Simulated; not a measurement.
# Cm8O8, PBE: a self-consistent calculation at fixed positions

Program: an electronic-structure code (development build), plane waves with its own PAW datasets. The cell is strained, with displaced atoms. It was generated, and needn't be a real material.

## Input

Lengths are in Å, energies in eV and positions fractional. Keys for the starting density, mixing and convergence are left out.

```yaml
crystal:
  lattice:
    - [0.064653, 5.097233, 5.039003]
    - [5.059948, 0.003223, 5.100434]
    - [5.11019, 5.208905, -0.047019]
  atoms:
    - { symbol: Cm, position: [0.983271, 0.968146, 0.016719] }
    - { symbol: Cm, position: [0.008904, 0.99698, 0.479724] }
    - { symbol: Cm, position: [0.016218, 0.50686, 0.018111] }
    - { symbol: Cm, position: [0.961704, 0.498526, 0.506293] }
    - { symbol: Cm, position: [0.513347, 0.992129, 0.98503] }
    - { symbol: Cm, position: [0.494785, 0.984386, 0.50098] }
    - { symbol: Cm, position: [0.471559, 0.505593, 0.999357] }
    - { symbol: Cm, position: [0.513976, 0.460657, 0.558945] }
    - { symbol: O, position: [0.255528, 0.260603, 0.246209] }
    - { symbol: O, position: [0.249743, 0.257936, 0.727889] }
    - { symbol: O, position: [0.25731, 0.749581, 0.227706] }
    - { symbol: O, position: [0.21945, 0.785525, 0.744853] }
    - { symbol: O, position: [0.737012, 0.244272, 0.23737] }
    - { symbol: O, position: [0.739072, 0.252657, 0.747772] }
    - { symbol: O, position: [0.710517, 0.756395, 0.261496] }
    - { symbol: O, position: [0.788174, 0.773412, 0.713466] }
kpoints:
  mp_grid: { grid: [3, 3, 3], shift: [0.0, 0.5, 0.5] }
magnetization:
  spin_polarized: false
scf:
  occupations: { method: fermi_dirac }
  lower_state_search: "off"
hamiltonian:
  pseudopotentials: { kind: paw }
  xc: pbe
basis:
  ecutwfc: 420
```

## Result

- Free energy: -134080.3494 eV per cell, -8380.0218 eV per atom (its zero depends on the PAW datasets)
- Energy extrapolated to zero smearing: -134078.4691 eV per cell
- Valence electrons: 192
- k-points at the start of the run: 14
- Spin: not polarised

Electrons near each atom are the smooth valence density's integral over a sphere (radii in Å: Cm 1.40, O 0.95). The spheres may overlap, only waves up to 11 Å⁻¹ are summed, and the values aren't ionic charges.

| Atom | Electrons |
|---|---|
| Cm 1 | 15.57 |
| Cm 2 | 15.56 |
| Cm 3 | 15.56 |
| Cm 4 | 15.56 |
| Cm 5 | 15.54 |
| Cm 6 | 15.54 |
| Cm 7 | 15.58 |
| Cm 8 | 15.67 |
| O 9 | 5.61 |
| O 10 | 5.54 |
| O 11 | 5.56 |
| O 12 | 5.63 |
| O 13 | 5.53 |
| O 14 | 5.68 |
| O 15 | 5.62 |
| O 16 | 5.59 |

Long-wave Fourier components of the smooth valence density, as the integral over the cell of the density times exp(-iG·r), in electrons:

| h k l | d, Å | Re | Im |
|---|---|---|---|
| 0 0 1 | 5.967 | -0.44 | 2.28 |
| 1 1 1 | 5.895 | 0.58 | 15.1 |
| 0 1 0 | 5.889 | 1.76 | 2.66 |
| 1 0 0 | 5.796 | -0.53 | 1.93 |
| 1 0 1 | 5.150 | -1.50 | -12.7 |
| 1 1 0 | 5.092 | 0.24 | 7.50 |
| 0 1 1 | 5.052 | 0.12 | 1.32 |
| 0 1 -1 | 3.660 | -2.93 | 7.84 |
| 1 1 2 | 3.648 | -1.02 | -3.42 |
| 1 2 1 | 3.592 | -1.32 | -4.45 |
| 2 1 1 | 3.583 | -0.97 | -0.39 |
| 1 0 -1 | 3.581 | 0.00 | 0.28 |
| 1 -1 0 | 3.566 | -0.30 | -3.97 |
| 1 0 2 | 3.134 | 2.10 | 3.46 |

This state isn't known to be the ground state. Spin polarisation was switched off, and a magnetic state may lie much lower.
